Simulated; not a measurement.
# Ge2Yb2S2, PBE: a self-consistent calculation at fixed positions

Program: an electronic-structure code (development build), plane waves with its own PAW datasets. The cell is a known structure type with other elements put in, then strained and with its atoms displaced. It was generated, and needn't be a real material.

## Input

Lengths are in Å, energies in eV and positions fractional. Keys for the starting density, mixing and convergence are left out.

```yaml
crystal:
  lattice:
    - [0.028283, 3.744843, -0.009566]
    - [3.876248, 0.028283, 0.013203]
    - [1.923557, 1.907363, -8.241722]
  atoms:
    - { symbol: Ge, position: [0.472942, 0.985935, 0.001039] }
    - { symbol: Ge, position: [0.962433, 0.510449, 0.012343] }
    - { symbol: Yb, position: [0.137601, 0.109494, 0.718947] }
    - { symbol: Yb, position: [0.866849, 0.870863, 0.283622] }
    - { symbol: S, position: [0.332033, 0.275767, 0.385068] }
    - { symbol: S, position: [0.704508, 0.67966, 0.626207] }
kpoints:
  mp_grid: { grid: [5, 5, 3], shift: [0.5, 0.0, 0.5] }
magnetization:
  spin_polarized: false
scf:
  occupations: { method: fermi_dirac }
  lower_state_search: "off"
hamiltonian:
  pseudopotentials: { kind: paw }
  xc: pbe
basis:
  ecutwfc: 420
```

## Result

- Free energy: -37990.1082 eV per cell, -6331.6847 eV per atom (its zero depends on the PAW datasets)
- Energy extrapolated to zero smearing: -37989.9579 eV per cell
- Valence electrons: 88
- k-points at the start of the run: 38
- Spin: not polarised

Electrons near each atom are the smooth valence density's integral over a sphere (radii in Å: Ge 1.40, Yb 1.40, S 1.32). The spheres may overlap, only waves up to 11 Å⁻¹ are summed, and the values aren't ionic charges.

| Atom | Electrons |
|---|---|
| Ge 1 | 12.99 |
| Ge 2 | 12.94 |
| Yb 3 | 22.08 |
| Yb 4 | 22.08 |
| S 5 | 5.38 |
| S 6 | 5.38 |

Long-wave Fourier components of the smooth valence density, as its integral over the cell times exp(-iG·r), in electrons:

| h k l | d, Å | Re | Im |
|---|---|---|---|
| 0 0 1 | 8.243 | 9.31 | -0.76 |
| 0 0 2 | 4.122 | -12.4 | -1.35 |
| 0 1 0 | 3.779 | 24.8 | 3.05 |
| 0 1 1 | 3.767 | 16.0 | 3.15 |
| 1 0 1 | 3.656 | 19.5 | -0.18 |
| 1 0 0 | 3.647 | 21.1 | 0.66 |
| 0 1 -1 | 3.178 | -22.5 | -0.17 |
| 0 1 2 | 3.157 | -26.1 | 1.88 |
| 1 0 2 | 3.102 | -25.1 | -0.81 |
| 1 0 -1 | 3.087 | -24.2 | 1.06 |
| 0 0 3 | 2.748 | 38.6 | -3.03 |
| 1 1 1 | 2.713 | 16.8 | -1.95 |
| 1 -1 0 | 2.673 | 16.7 | -6.80 |
| 1 1 0 | 2.578 | -21.0 | -3.84 |

This state isn't known to be the ground state.
